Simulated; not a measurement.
# NdPb2, PBE: a self-consistent calculation at fixed positions

Program: an electronic-structure code (development build), plane waves with its own PAW datasets. The cell is a known structure type with other elements put in, then strained and with its atoms displaced. It was generated, and needn't be a real material.

## Input

Lengths are in Å, energies in eV and positions fractional. Keys for the starting density, mixing and convergence are left out.

```yaml
crystal:
  lattice:
    - [5.390178, 0.081423, -0.057999]
    - [-2.624575, 4.532475, 0.022069]
    - [-0.085502, -0.011797, 7.915826]
  atoms:
    - { symbol: Nd, position: [0.961613, 0.965087, 0.980864] }
    - { symbol: Pb, position: [0.284846, 0.633056, 0.543334] }
    - { symbol: Pb, position: [0.692094, 0.356479, 0.531331] }
kpoints:
  mp_grid: { grid: [4, 4, 3], shift: [0.0, 0.0, 0.0] }
magnetization:
  spin_polarized: false
scf:
  occupations: { method: fermi_dirac }
  lower_state_search: "off"
hamiltonian:
  pseudopotentials: { kind: paw }
  xc: pbe
basis:
  ecutwfc: 420
```

## Result

- Free energy: -31139.3086 eV per cell, -10379.7695 eV per atom (its zero depends on the PAW datasets)
- Energy extrapolated to zero smearing: -31138.8474 eV per cell
- Valence electrons: 42
- k-points at the start of the run: 26
- Spin: not polarised

Electrons near each atom are the smooth valence density's integral over a sphere (radii in Å: Nd 1.40, Pb 1.40). The spheres may overlap, only waves up to 11 Å⁻¹ are summed, and the values aren't ionic charges.

| Atom | Electrons |
|---|---|
| Nd 1 | 11.39 |
| Pb 2 | 11.99 |
| Pb 3 | 11.99 |

Long-wave Fourier components of the smooth valence density, as its integral over the cell times exp(-iG·r), in electrons:

| h k l | d, Å | Re | Im |
|---|---|---|---|
| 0 0 1 | 7.914 | -12.6 | 7.37 |
| 1 0 0 | 4.705 | 3.28 | 1.86 |
| 1 -1 0 | 4.581 | -1.88 | -0.24 |
| 0 1 0 | 4.572 | -4.17 | 1.62 |
| 1 0 -1 | 4.080 | 13.3 | 2.49 |
| 1 0 1 | 4.009 | 14.1 | 2.09 |
| 1 -1 -1 | 3.994 | 19.1 | 2.11 |
| 0 1 -1 | 3.963 | 20.8 | 4.21 |
| 0 0 2 | 3.957 | 25.2 | -6.40 |
| 0 1 1 | 3.954 | 19.4 | 0.54 |
| 1 -1 1 | 3.936 | 17.9 | -0.65 |
| 1 0 -2 | 3.059 | 4.07 | -1.67 |
| 1 -1 -2 | 3.020 | -1.33 | -5.88 |
| 1 0 2 | 2.999 | 1.04 | 5.15 |

This state isn't known to be the ground state.
